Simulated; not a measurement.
# Na4In2Sn2, r2SCAN: a self-consistent calculation at fixed positions

Program: an electronic-structure code (development build), plane waves with its own PAW datasets. The cell is a known structure type with other elements put in, then strained and with its atoms displaced. It was generated, and needn't be a real material.

## Input

Lengths are in Å, energies in eV and positions fractional. Keys for the starting density, mixing and convergence are left out.

```yaml
crystal:
  lattice:
    - [5.294959, -0.031568, 0.110422]
    - [-2.674818, 4.691598, 0.035941]
    - [0.220796, 0.210462, 10.571757]
  atoms:
    - { symbol: Na, position: [0.373216, 0.670773, 0.568858] }
    - { symbol: Na, position: [0.668183, 0.330573, 0.050148] }
    - { symbol: Na, position: [0.311449, 0.653128, 0.905377] }
    - { symbol: Na, position: [0.662581, 0.321906, 0.436868] }
    - { symbol: In, position: [0.939229, 0.977255, 0.258828] }
    - { symbol: In, position: [0.967032, 0.973631, 0.76329] }
    - { symbol: Sn, position: [0.348208, 0.708736, 0.248884] }
    - { symbol: Sn, position: [0.650382, 0.335816, 0.764065] }
kpoints:
  mp_grid: { grid: [4, 4, 2], shift: [0.0, 0.5, 0.0] }
magnetization:
  spin_polarized: false
scf:
  occupations: { method: fermi_dirac, width: 0.02 }
  lower_state_search: "off"
hamiltonian:
  pseudopotentials: { kind: paw }
  xc: r2scan
basis:
  ecutwfc: 500
```

## Result

- Free energy: -29256.0700 eV per cell, -3657.0088 eV per atom (its zero depends on the PAW datasets)
- Energy extrapolated to zero smearing: -29256.0644 eV per cell
- Valence electrons: 90
- k-points at the start of the run: 16
- Spin: not polarised

Electrons near each atom are the smooth valence density's integral over a sphere (radii in Å: Na 1.40, In 1.40, Sn 1.40). The spheres may overlap, only waves up to 11 Å⁻¹ are summed, and the values aren't ionic charges.

| Atom | Electrons |
|---|---|
| Na 1 | 8.18 |
| Na 2 | 8.20 |
| Na 3 | 8.21 |
| Na 4 | 8.18 |
| In 5 | 11.38 |
| In 6 | 11.36 |
| Sn 7 | 12.20 |
| Sn 8 | 12.21 |

Long-wave Fourier components of the smooth valence density, as its integral over the cell times exp(-iG·r), in electrons:

| h k l | d, Å | Re | Im |
|---|---|---|---|
| 0 0 1 | 10.559 | 1.18 | 2.38 |
| 0 0 2 | 5.279 | -24.1 | 7.11 |
| 0 1 0 | 4.673 | -3.43 | 3.71 |
| 1 -1 0 | 4.630 | -5.91 | 1.92 |
| 1 0 0 | 4.579 | -9.41 | 6.38 |
| 0 1 1 | 4.337 | 7.32 | -5.85 |
| 1 0 1 | 4.289 | -2.68 | -0.61 |
| 1 -1 1 | 4.268 | 7.11 | -0.03 |
| 1 -1 -1 | 4.214 | -9.99 | -4.81 |
| 0 1 -1 | 4.212 | -9.01 | 2.65 |
| 1 0 -1 | 4.118 | 6.80 | 0.77 |
| 0 1 2 | 3.570 | -17.0 | -6.79 |
| 1 0 2 | 3.559 | -15.6 | 0.84 |
| 0 0 3 | 3.519 | -5.17 | 1.90 |

This state isn't known to be the ground state.
